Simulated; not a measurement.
# La3Mg3Tl3, a composed functional: a self-consistent calculation at fixed positions

Program: an electronic-structure code (development build), plane waves with its own PAW datasets. The cell matches entry 7222792 of the Crystallography Open Database, at 1.010 times its volume per atom.

## Input

Lengths are in Å, energies in eV and positions fractional. Keys for the starting density, mixing and convergence are left out.

```yaml
crystal:
  lattice:
    - [7.837842, 0.0, 0.0]
    - [-3.918921, 6.787774, 0.0]
    - [0.0, 0.0, 4.793594]
  atoms:
    - { symbol: La, position: [0.42374, 0.0, 0.0] }
    - { symbol: La, position: [0.57626, 0.57626, 0.0] }
    - { symbol: La, position: [0.0, 0.42374, 0.0] }
    - { symbol: Mg, position: [0.7552, 0.0, 0.5] }
    - { symbol: Mg, position: [0.2448, 0.2448, 0.5] }
    - { symbol: Mg, position: [0.0, 0.7552, 0.5] }
    - { symbol: Tl, position: [0.0, 0.0, 0.0] }
    - { symbol: Tl, position: [0.6667, 0.3333, 0.5] }
    - { symbol: Tl, position: [0.3333, 0.6667, 0.5] }
kpoints:
  mp_grid: { grid: [2, 2, 2], shift: [0, 0, 0] }
magnetization:
  spin_polarized: false
scf:
  occupations: { method: fermi_dirac }
hamiltonian:
  pseudopotentials: { kind: paw }
  xc: { preset: r2scan0, exx: 0.17 }
basis:
  ecutwfc: 500
```

## Result

The hybrid ran on the mesh above. Its free energy and density were then corrected to a 3×3×4 mesh, by adding the change that an r2SCAN run showed between the two meshes.

- Free energy: -58947.6965 eV per cell, -6549.7441 eV per atom (its zero depends on the PAW datasets)
- Valence electrons: 102
- k-points at the start of the run: 6
- Spin: not polarised

Electrons near each atom are the smooth valence density's integral over a sphere (radii in Å: La 1.40, Mg 1.40, Tl 1.40). The spheres may overlap, only waves up to 11 Å⁻¹ are summed, and the values aren't ionic charges.

| Atom | Electrons |
|---|---|
| La 1 | 8.11 |
| La 2 | 8.11 |
| La 3 | 8.11 |
| Mg 4 | 8.86 |
| Mg 5 | 8.86 |
| Mg 6 | 8.86 |
| Tl 7 | 11.47 |
| Tl 8 | 11.52 |
| Tl 9 | 11.52 |

Long-wave Fourier components of the smooth valence density, as its integral over the cell times exp(-iG·r), in electrons:

| h k l | d, Å | Re | Im |
|---|---|---|---|
| 0 1 0 | 6.788 | 2.89 | 0.00 |
| 1 0 0 | 6.788 | 2.89 | 0.00 |
| 1 -1 0 | 6.788 | 2.88 | 0.00 |
| 0 0 1 | 4.794 | -14.4 | 0.00 |
| 1 1 0 | 3.919 | 12.6 | 5.32 |
| 1 -2 0 | 3.919 | 12.6 | 5.32 |
| 2 -1 0 | 3.919 | 12.6 | -5.32 |
| 0 1 1 | 3.916 | 4.92 | 0.00 |
| 0 1 -1 | 3.916 | 4.92 | 0.00 |
| 1 0 1 | 3.916 | 4.92 | 0.00 |
| 1 0 -1 | 3.916 | 4.92 | 0.00 |
| 1 -1 1 | 3.916 | 4.93 | 0.00 |
| 1 -1 -1 | 3.916 | 4.93 | 0.00 |
| 0 2 0 | 3.394 | 2.64 | 0.00 |

This state isn't known to be the ground state.
